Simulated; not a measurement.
# K, a composed functional: a self-consistent calculation at fixed positions

Program: an electronic-structure code (development build), plane waves with its own PAW datasets. The cell matches entry 9011005 of the Crystallography Open Database, at 1.093 times its volume per atom.

## Input

Lengths are in Å, energies in eV and positions fractional. Keys for the starting density, mixing and convergence are left out.

```yaml
crystal:
  lattice:
    - [-2.691244, 2.691244, 2.691244]
    - [2.691244, -2.691244, 2.691244]
    - [2.691244, 2.691244, -2.691244]
  atoms:
    - { symbol: K, position: [0.0, 0.0, 0.0] }
kpoints:
  mp_grid: { grid: [3, 3, 3], shift: [0, 0, 0] }
magnetization:
  spin_polarized: false
scf:
  occupations: { method: fermi_dirac }
hamiltonian:
  pseudopotentials: { kind: paw }
  xc:
    exchange: pbe
    correlation: pbe
    exx: { coeff: 0.49, omega: 0.143 }
basis:
  ecutwfc: 420
```

## Result

The hybrid ran on the mesh above. Its free energy and density were then corrected to a 5×5×5 mesh, by adding the change that a PBE run showed between the two meshes.

- Free energy: -1539.5566 eV per cell, -1539.5566 eV per atom (its zero depends on the PAW datasets)
- Valence electrons: 9
- k-points at the start of the run: 4
- Spin: not polarised

Electrons near each atom are the smooth valence density's integral over a sphere (radii in Å: K 1.40). The spheres may overlap, only waves up to 11 Å⁻¹ are summed, and the values aren't ionic charges.

| Atom | Electrons |
|---|---|
| K 1 | 7.80 |

Long-wave Fourier components of the smooth valence density, as its integral over the cell times exp(-iG·r), in electrons:

| h k l | d, Å | Re | Im |
|---|---|---|---|
| 0 0 1 | 3.806 | 5.97 | 0.00 |
| 0 1 0 | 3.806 | 5.97 | 0.00 |
| 0 1 -1 | 3.806 | 5.97 | 0.00 |
| 1 0 0 | 3.806 | 5.97 | 0.00 |
| 1 0 -1 | 3.806 | 5.97 | 0.00 |
| 1 -1 0 | 3.806 | 5.97 | 0.00 |
| 1 1 -1 | 2.691 | 4.56 | 0.00 |
| 1 -1 1 | 2.691 | 4.56 | 0.00 |
| 1 -1 -1 | 2.691 | 4.56 | 0.00 |
| 0 1 1 | 2.197 | 3.49 | 0.00 |
| 0 1 -2 | 2.197 | 3.49 | 0.00 |
| 0 2 -1 | 2.197 | 3.49 | 0.00 |
| 1 0 1 | 2.197 | 3.49 | 0.00 |
| 1 0 -2 | 2.197 | 3.49 | 0.00 |

This state isn't known to be the ground state.
